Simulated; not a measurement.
# Sr2MoFeSi6, PBEsol: a self-consistent calculation at fixed positions

Program: an electronic-structure code (development build), plane waves with its own PAW datasets. The cell is disordered. It was generated, and needn't be a real material.

## Input

Lengths are in Å, energies in eV and positions fractional. Keys for the starting density, mixing and convergence are left out.

```yaml
crystal:
  lattice:
    - [6.516773, 0.498203, -0.992818]
    - [-1.054805, 5.038554, 0.201038]
    - [-0.996547, 0.379289, 5.241468]
  atoms:
    - { symbol: Sr, position: [0.284443, 0.166226, 0.05821] }
    - { symbol: Sr, position: [0.465224, 0.632002, 0.455014] }
    - { symbol: Mo, position: [0.665878, 0.130702, 0.709069] }
    - { symbol: Fe, position: [0.734076, 0.364136, 0.193263] }
    - { symbol: Si, position: [0.83348, 0.70299, 0.888296] }
    - { symbol: Si, position: [0.371811, 0.704449, 0.906982] }
    - { symbol: Si, position: [0.057538, 0.785558, 0.311461] }
    - { symbol: Si, position: [0.720648, 0.902847, 0.169573] }
    - { symbol: Si, position: [0.978165, 0.986102, 0.61137] }
    - { symbol: Si, position: [0.94607, 0.500511, 0.616068] }
kpoints:
  mp_grid: { grid: [3, 4, 4], shift: [0.5, 0.0, 0.5] }
magnetization:
  spin_polarized: false
scf:
  occupations: { method: gaussian, width: 0.0356 }
  lower_state_search: "off"
hamiltonian:
  pseudopotentials: { kind: paw }
  xc: pbesol
basis:
  ecutwfc: 420
```

## Result

- Free energy: -20054.3321 eV per cell, -2005.4332 eV per atom (its zero depends on the PAW datasets)
- Energy extrapolated to zero smearing: -20054.3291 eV per cell
- Valence electrons: 74
- k-points at the start of the run: 24
- Spin: not polarised

Electrons near each atom are the smooth valence density's integral over a sphere (radii in Å: Sr 1.40, Mo 1.40, Fe 1.40, Si 1.40). The spheres may overlap, only waves up to 11 Å⁻¹ are summed, and the values aren't ionic charges.

| Atom | Electrons |
|---|---|
| Sr 1 | 8.36 |
| Sr 2 | 8.49 |
| Mo 3 | 12.75 |
| Fe 4 | 15.82 |
| Si 5 | 4.09 |
| Si 6 | 3.37 |
| Si 7 | 3.96 |
| Si 8 | 4.00 |
| Si 9 | 3.85 |
| Si 10 | 3.83 |

Long-wave Fourier components of the smooth valence density, as its integral over the cell times exp(-iG·r), in electrons:

| h k l | d, Å | Re | Im |
|---|---|---|---|
| 1 0 0 | 6.224 | -9.76 | 19.1 |
| 0 1 0 | 5.075 | -1.66 | -10.4 |
| 0 0 1 | 5.027 | 2.46 | -5.21 |
| 1 0 -1 | 4.692 | -0.18 | -1.42 |
| 1 -1 0 | 4.125 | -10.0 | -6.72 |
| 0 1 1 | 3.784 | -0.84 | 3.73 |
| 1 -1 -1 | 3.784 | 11.8 | -7.16 |
| 1 1 0 | 3.766 | 12.2 | -1.53 |
| 1 0 1 | 3.423 | 3.52 | -1.39 |
| 0 1 -1 | 3.392 | 4.16 | -19.2 |
| 1 1 -1 | 3.184 | 7.08 | 3.21 |
| 2 0 -1 | 3.117 | -17.0 | -6.22 |
| 2 0 0 | 3.112 | -14.3 | -3.12 |
| 1 1 1 | 2.869 | -17.8 | -9.07 |

This state isn't known to be the ground state.
